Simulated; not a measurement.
# Ta2V4CaMgC2O6, r2SCAN: a self-consistent calculation at fixed positions

Program: an electronic-structure code (development build), plane waves with its own PAW datasets. The cell is a stack of two films. It was generated, and needn't be a real material.

## Input

Lengths are in Å, energies in eV and positions fractional. Keys for the starting density, mixing and convergence are left out.

```yaml
crystal:
  lattice:
    - [4.911368, 0.018951, 0.043458]
    - [-0.02539, -6.72367, 0.002082]
    - [0.060877, -0.002177, 7.040937]
  atoms:
    - { symbol: Ta, position: [0.662249, 0.3361, 0.099389] }
    - { symbol: Ta, position: [0.158423, 0.584603, 0.104112] }
    - { symbol: V, position: [0.912185, 0.965619, 0.104899] }
    - { symbol: V, position: [0.16001, 0.216272, 0.304972] }
    - { symbol: V, position: [0.4094, 0.968233, 0.101416] }
    - { symbol: V, position: [0.659957, 0.713444, 0.299682] }
    - { symbol: Ca, position: [0.824132, 0.028182, 0.501915] }
    - { symbol: Mg, position: [0.320711, 0.528122, 0.50282] }
    - { symbol: C, position: [0.824857, 0.601239, 0.734051] }
    - { symbol: C, position: [0.324344, 0.138304, 0.747473] }
    - { symbol: O, position: [0.670018, 0.682931, 0.617248] }
    - { symbol: O, position: [0.076872, 0.619529, 0.719177] }
    - { symbol: O, position: [0.726514, 0.51845, 0.869313] }
    - { symbol: O, position: [0.482838, 0.054369, 0.858974] }
    - { symbol: O, position: [0.061262, 0.122321, 0.760562] }
    - { symbol: O, position: [0.423538, 0.224852, 0.611428] }
kpoints:
  mp_grid: { grid: [4, 3, 3], shift: [0.0, 0.0, 0.0] }
magnetization:
  spin_polarized: false
scf:
  occupations: { method: tetrahedron }
  lower_state_search: "off"
hamiltonian:
  pseudopotentials: { kind: paw }
  xc: r2scan
total_charge: 1
basis:
  ecutwfc: 500
```

## Result

- Free energy: -39221.6246 eV per cell, -2451.3515 eV per atom (its zero depends on the PAW datasets)
- Valence electrons: 141
- k-points at the start of the run: 19
- Spin: not polarised

Electrons near each atom are the smooth valence density's integral over a sphere (radii in Å: Ta 1.40, V 1.40, Ca 1.40, Mg 1.40, C 1.06, O 0.95). The spheres may overlap, only waves up to 11 Å⁻¹ are summed, and the values aren't ionic charges.

| Atom | Electrons |
|---|---|
| Ta 1 | 11.06 |
| Ta 2 | 10.93 |
| V 3 | 12.33 |
| V 4 | 12.18 |
| V 5 | 12.75 |
| V 6 | 12.18 |
| Ca 7 | 8.65 |
| Mg 8 | 9.23 |
| C 9 | 6.62 |
| C 10 | 6.36 |
| O 11 | 6.05 |
| O 12 | 6.05 |
| O 13 | 6.16 |
| O 14 | 6.10 |
| O 15 | 5.94 |
| O 16 | 6.10 |

Long-wave Fourier components of the smooth valence density, as its integral over the cell times exp(-iG·r), in electrons:

| h k l | d, Å | Re | Im |
|---|---|---|---|
| 0 0 1 | 7.040 | 9.24 | -16.0 |
| 0 1 0 | 6.723 | 4.65 | -1.30 |
| 1 0 0 | 4.911 | -3.47 | 1.55 |
| 0 1 1 | 4.864 | 11.2 | -6.38 |
| 0 1 -1 | 4.861 | 6.03 | 5.42 |
| 1 0 1 | 4.061 | 0.60 | 2.66 |
| 1 0 -1 | 3.995 | 1.48 | 3.20 |
| 1 -1 0 | 3.980 | 15.9 | 1.06 |
| 1 1 0 | 3.951 | -12.3 | 1.01 |
| 0 0 2 | 3.520 | -6.63 | -24.1 |
| 1 -1 1 | 3.485 | -7.41 | -26.3 |
| 1 1 1 | 3.467 | 0.56 | -8.26 |
| 1 -1 -1 | 3.445 | -37.8 | -11.4 |
| 1 1 -1 | 3.425 | 6.99 | -1.89 |

This state isn't known to be the ground state.
